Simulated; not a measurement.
# Se4Au4I4, r2SCAN: a self-consistent calculation at fixed positions

Program: an electronic-structure code (development build), plane waves with its own PAW datasets. The cell is a known structure type with other elements put in, then strained and with its atoms displaced. It was generated, and needn't be a real material.

## Input

Lengths are in Å, energies in eV and positions fractional. Keys for the starting density, mixing and convergence are left out.

```yaml
crystal:
  lattice:
    - [7.067431, 0.020158, -0.022656]
    - [0.021016, 7.340333, 0.006653]
    - [-1.985091, 0.000477, 6.76158]
  atoms:
    - { symbol: Se, position: [0.68513, 0.115885, 0.001449] }
    - { symbol: Se, position: [0.287327, 0.645769, 0.529599] }
    - { symbol: Se, position: [0.297476, 0.845674, 0.97624] }
    - { symbol: Se, position: [0.679276, 0.420106, 0.488461] }
    - { symbol: Au, position: [0.459266, 0.189768, 0.244019] }
    - { symbol: Au, position: [0.518789, 0.663146, 0.244601] }
    - { symbol: Au, position: [0.540812, 0.896117, 0.764912] }
    - { symbol: Au, position: [0.503973, 0.391175, 0.754288] }
    - { symbol: I, position: [0.151555, 0.083327, 0.392781] }
    - { symbol: I, position: [0.859094, 0.602648, 0.139586] }
    - { symbol: I, position: [0.811849, 0.917124, 0.569449] }
    - { symbol: I, position: [0.184654, 0.43502, 0.912781] }
kpoints:
  mp_grid: { grid: [3, 3, 3], shift: [0.0, 0.0, 0.0] }
magnetization:
  spin_polarized: false
scf:
  occupations: { method: fermi_dirac }
  lower_state_search: "off"
hamiltonian:
  pseudopotentials: { kind: paw }
  xc: r2scan
basis:
  ecutwfc: 500
```

## Result

- Free energy: -104677.1235 eV per cell, -8723.0936 eV per atom (its zero depends on the PAW datasets)
- Energy extrapolated to zero smearing: -104677.0704 eV per cell
- Valence electrons: 208
- k-points at the start of the run: 14
- Spin: not polarised

Electrons near each atom are the smooth valence density's integral over a sphere (radii in Å: Se 1.40, Au 1.40, I 1.40). The spheres may overlap, only waves up to 11 Å⁻¹ are summed, and the values aren't ionic charges.

| Atom | Electrons |
|---|---|
| Se 1 | 14.97 |
| Se 2 | 14.74 |
| Se 3 | 14.84 |
| Se 4 | 14.94 |
| Au 5 | 17.72 |
| Au 6 | 17.84 |
| Au 7 | 17.89 |
| Au 8 | 17.76 |
| I 9 | 15.05 |
| I 10 | 15.03 |
| I 11 | 15.08 |
| I 12 | 15.00 |

Long-wave Fourier components of the smooth valence density, as its integral over the cell times exp(-iG·r), in electrons:

| h k l | d, Å | Re | Im |
|---|---|---|---|
| 0 1 0 | 7.340 | -4.51 | 8.29 |
| 1 0 0 | 6.775 | -56.7 | 0.45 |
| 0 0 1 | 6.755 | 0.41 | -3.21 |
| 1 0 -1 | 5.656 | -5.50 | 1.43 |
| 1 1 0 | 4.993 | 7.42 | 7.78 |
| 0 1 1 | 4.975 | -2.23 | 0.78 |
| 0 1 -1 | 4.966 | 3.72 | -4.10 |
| 1 -1 0 | 4.964 | -1.83 | 0.29 |
| 1 1 -1 | 4.488 | -1.31 | 1.76 |
| 1 -1 -1 | 4.473 | -3.75 | 16.2 |
| 1 0 1 | 4.220 | -2.58 | -12.3 |
| 0 2 0 | 3.670 | 13.6 | -0.01 |
| 1 1 1 | 3.666 | -47.2 | 13.7 |
| 1 -1 1 | 3.651 | -59.0 | -5.30 |

This state isn't known to be the ground state.
